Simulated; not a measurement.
# In4Ce4Te4, PBE: a self-consistent calculation at fixed positions

Program: an electronic-structure code (development build), plane waves with its own PAW datasets. The cell is a known structure type with other elements put in, then strained and with its atoms displaced. It was generated, and needn't be a real material.

## Input

Lengths are in Å, energies in eV and positions fractional. Keys for the starting density, mixing and convergence are left out.

```yaml
crystal:
  lattice:
    - [18.607627, -0.029619, 0.792528]
    - [-0.00677, 4.392222, -0.068418]
    - [0.181728, -0.068639, 4.310289]
  atoms:
    - { symbol: In, position: [0.496696, 0.758502, 0.257312] }
    - { symbol: In, position: [0.002422, 0.244234, 0.739102] }
    - { symbol: In, position: [0.994109, 0.781521, 0.281772] }
    - { symbol: In, position: [0.498704, 0.259382, 0.748156] }
    - { symbol: Ce, position: [0.368099, 0.206574, 0.250346] }
    - { symbol: Ce, position: [0.141341, 0.748687, 0.760794] }
    - { symbol: Ce, position: [0.86588, 0.241457, 0.281245] }
    - { symbol: Ce, position: [0.642099, 0.777597, 0.72083] }
    - { symbol: Te, position: [0.179861, 0.238187, 0.244937] }
    - { symbol: Te, position: [0.310523, 0.756186, 0.815417] }
    - { symbol: Te, position: [0.685733, 0.226096, 0.260282] }
    - { symbol: Te, position: [0.813921, 0.755358, 0.75007] }
kpoints:
  mp_grid: { grid: [1, 4, 4], shift: [0.5, 0.5, 0.0] }
magnetization:
  spin_polarized: false
scf:
  occupations: { method: fermi_dirac }
  lower_state_search: "off"
hamiltonian:
  pseudopotentials: { kind: paw }
  xc: pbe
basis:
  ecutwfc: 420
```

## Result

- Free energy: -76622.7481 eV per cell, -6385.2290 eV per atom (its zero depends on the PAW datasets)
- Energy extrapolated to zero smearing: -76622.2437 eV per cell
- Valence electrons: 164
- k-points at the start of the run: 8
- Spin: not polarised

Electrons near each atom are the smooth valence density's integral over a sphere (radii in Å: In 1.40, Ce 1.40, Te 1.40). The spheres may overlap, only waves up to 11 Å⁻¹ are summed, and the values aren't ionic charges.

| Atom | Electrons |
|---|---|
| In 1 | 11.51 |
| In 2 | 11.50 |
| In 3 | 11.51 |
| In 4 | 11.50 |
| Ce 5 | 9.34 |
| Ce 6 | 9.33 |
| Ce 7 | 9.34 |
| Ce 8 | 9.34 |
| Te 9 | 14.19 |
| Te 10 | 14.20 |
| Te 11 | 14.23 |
| Te 12 | 14.20 |

Long-wave Fourier components of the smooth valence density, as its integral over the cell times exp(-iG·r), in electrons:

| h k l | d, Å | Re | Im |
|---|---|---|---|
| 1 0 0 | 18.558 | 0.75 | 0.16 |
| 2 0 0 | 9.279 | 0.81 | 0.33 |
| 3 0 0 | 6.186 | -1.04 | -1.33 |
| 4 0 0 | 4.639 | 8.09 | 5.09 |
| 0 1 0 | 4.391 | 9.48 | 0.15 |
| 0 0 1 | 4.297 | -1.00 | -0.81 |
| 1 -1 0 | 4.274 | -0.04 | 1.13 |
| 1 1 0 | 4.271 | 0.23 | 0.32 |
| 1 0 1 | 4.266 | -3.40 | -7.42 |
| 1 0 -1 | 4.111 | -2.86 | -8.47 |
| 2 0 1 | 4.031 | -11.4 | 1.10 |
| 2 -1 0 | 3.970 | 8.15 | 2.75 |
| 2 1 0 | 3.967 | -9.50 | -2.93 |
| 2 0 -1 | 3.779 | 0.60 | 4.28 |

This state isn't known to be the ground state.
